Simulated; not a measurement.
# Ru4Sc2, a composed functional: a self-consistent calculation at fixed positions

Program: an electronic-structure code (development build), plane waves with its own PAW datasets. The cell is a known structure type with other elements put in, at an estimated volume. It was generated, and needn't be a real material.

## Input

Lengths are in Å, energies in eV and positions fractional. Keys for the starting density, mixing and convergence are left out.

```yaml
crystal:
  lattice:
    - [0.0, 3.653094, 3.653094]
    - [3.653094, 0.0, 3.653094]
    - [3.653094, 3.653094, 0.0]
  atoms:
    - { symbol: Ru, position: [0.625, 0.625, 0.625] }
    - { symbol: Ru, position: [0.125, 0.625, 0.625] }
    - { symbol: Ru, position: [0.625, 0.625, 0.125] }
    - { symbol: Ru, position: [0.625, 0.125, 0.625] }
    - { symbol: Sc, position: [0.0, 0.0, 0.0] }
    - { symbol: Sc, position: [0.25, 0.25, 0.25] }
kpoints:
  mp_grid: { grid: [4, 4, 4], shift: [0.0, 0.0, 0.0] }
magnetization:
  spin_polarized: false
scf:
  occupations: { method: fermi_dirac }
  lower_state_search: "off"
hamiltonian:
  pseudopotentials: { kind: paw }
  xc:
    exchange: { pbe: { weight: 1.0, kappa: 1.206, mu: 0.1023 } }
    correlation: { pbe: { weight: 1.0, beta: 0.0708 } }
basis:
  ecutwfc: 420
```

## Result

- Free energy: -27371.9386 eV per cell, -4561.9898 eV per atom (its zero depends on the PAW datasets)
- Energy extrapolated to zero smearing: -27371.8075 eV per cell
- Valence electrons: 86
- k-points at the start of the run: 8
- Spin: not polarised

Electrons near each atom are the smooth valence density's integral over a sphere (radii in Å: Ru 1.40, Sc 1.40). The spheres may overlap, only waves up to 11 Å⁻¹ are summed, and the values aren't ionic charges.

| Atom | Electrons |
|---|---|
| Ru 1 | 15.37 |
| Ru 2 | 15.37 |
| Ru 3 | 15.37 |
| Ru 4 | 15.37 |
| Sc 5 | 9.58 |
| Sc 6 | 9.58 |

Long-wave Fourier components of the smooth valence density, as the integral over the cell of the density times exp(-iG·r), in electrons:

| h k l | d, Å | Re | Im |
|---|---|---|---|
| 0 0 1 | 4.218 | -9.25 | 9.25 |
| 0 1 0 | 4.218 | -9.25 | 9.25 |
| 1 0 0 | 4.218 | -9.25 | 9.25 |
| 1 1 1 | 4.218 | -9.25 | -9.25 |
| 1 2 1 | 2.583 | 10.8 | 0.00 |
| 2 1 1 | 2.583 | 10.8 | 0.00 |
| 0 1 -1 | 2.583 | 10.8 | 0.00 |
| 1 0 -1 | 2.583 | 10.8 | 0.00 |
| 1 1 2 | 2.583 | 10.8 | 0.00 |
| 1 -1 0 | 2.583 | 10.8 | 0.00 |
| 0 1 2 | 2.203 | 14.0 | 14.0 |
| 0 2 1 | 2.203 | 14.0 | 14.0 |
| 1 0 2 | 2.203 | 14.0 | 14.0 |
| 1 1 -1 | 2.203 | 14.0 | -14.0 |

This state isn't known to be the ground state.
